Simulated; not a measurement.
# B6Co3Er2, a composed functional: a self-consistent calculation at fixed positions

Program: an electronic-structure code (development build), plane waves with its own PAW datasets. The cell is a known structure type with other elements put in, then strained and with its atoms displaced. It was generated, and needn't be a real material.

## Input

Lengths are in Å, energies in eV and positions fractional. Keys for the starting density, mixing and convergence are left out.

```yaml
crystal:
  lattice:
    - [3.789372, 4.126672, 0.09882]
    - [3.804049, -4.139766, -0.057573]
    - [-0.018543, -0.062724, -3.44946]
  atoms:
    - { symbol: B, position: [0.325876, 0.318139, 0.507261] }
    - { symbol: B, position: [0.65515, 0.672738, 0.497954] }
    - { symbol: Co, position: [0.993254, 0.006947, 0.492671] }
    - { symbol: B, position: [0.393647, 0.077673, 0.511736] }
    - { symbol: B, position: [0.612722, 0.914484, 0.496758] }
    - { symbol: B, position: [0.089544, 0.393361, 0.52794] }
    - { symbol: B, position: [0.934421, 0.60462, 0.483714] }
    - { symbol: Co, position: [0.228912, 0.225747, 0.999121] }
    - { symbol: Co, position: [0.755748, 0.772767, 0.024194] }
    - { symbol: Er, position: [0.280239, 0.702973, 0.027746] }
    - { symbol: Er, position: [0.736534, 0.270588, 0.004062] }
kpoints:
  mp_grid: { grid: [3, 3, 5], shift: [0.5, 0.5, 0.0] }
magnetization:
  spin_polarized: false
scf:
  occupations: { method: fermi_dirac }
  lower_state_search: standard
hamiltonian:
  pseudopotentials: { kind: paw }
  xc: { exchange: r2scan, correlation: pbe }
basis:
  ecutwfc: 500
```

## Result

- Free energy: -40523.0098 eV per cell, -3683.9100 eV per atom (its zero depends on the PAW datasets)
- Energy extrapolated to zero smearing: -40522.6290 eV per cell
- Valence electrons: 113
- k-points at the start of the run: 23
- Spin: not polarised

Electrons near each atom are the smooth valence density's integral over a sphere (radii in Å: B 1.15, Co 1.39, Er 1.40). The spheres may overlap, only waves up to 11 Å⁻¹ are summed, and the values aren't ionic charges.

| Atom | Electrons |
|---|---|
| B 1 | 4.24 |
| B 2 | 3.98 |
| Co 3 | 17.21 |
| B 4 | 3.71 |
| B 5 | 3.88 |
| B 6 | 3.91 |
| B 7 | 3.52 |
| Co 8 | 17.89 |
| Co 9 | 17.86 |
| Er 10 | 20.21 |
| Er 11 | 20.16 |

Long-wave Fourier components of the smooth valence density, as its integral over the cell times exp(-iG·r), in electrons:

| h k l | d, Å | Re | Im |
|---|---|---|---|
| 0 1 0 | 5.601 | 10.3 | -1.31 |
| 1 0 0 | 5.580 | 10.9 | 0.65 |
| 1 -1 0 | 4.131 | 11.9 | 7.27 |
| 1 1 0 | 3.796 | 10.2 | -0.37 |
| 0 0 1 | 3.447 | 34.3 | -5.49 |
| 1 0 -1 | 2.977 | -13.4 | 0.23 |
| 0 1 1 | 2.959 | -9.46 | -0.38 |
| 0 1 -1 | 2.914 | -18.1 | -0.17 |
| 1 0 1 | 2.890 | -12.7 | -0.04 |
| 0 2 0 | 2.801 | -35.7 | -5.42 |
| 2 0 0 | 2.790 | -37.5 | 1.07 |
| 1 -1 -1 | 2.697 | -14.6 | 2.97 |
| 1 -1 1 | 2.600 | -12.0 | 3.09 |
| 1 -2 0 | 2.592 | 28.9 | -1.29 |

This state isn't known to be the ground state.
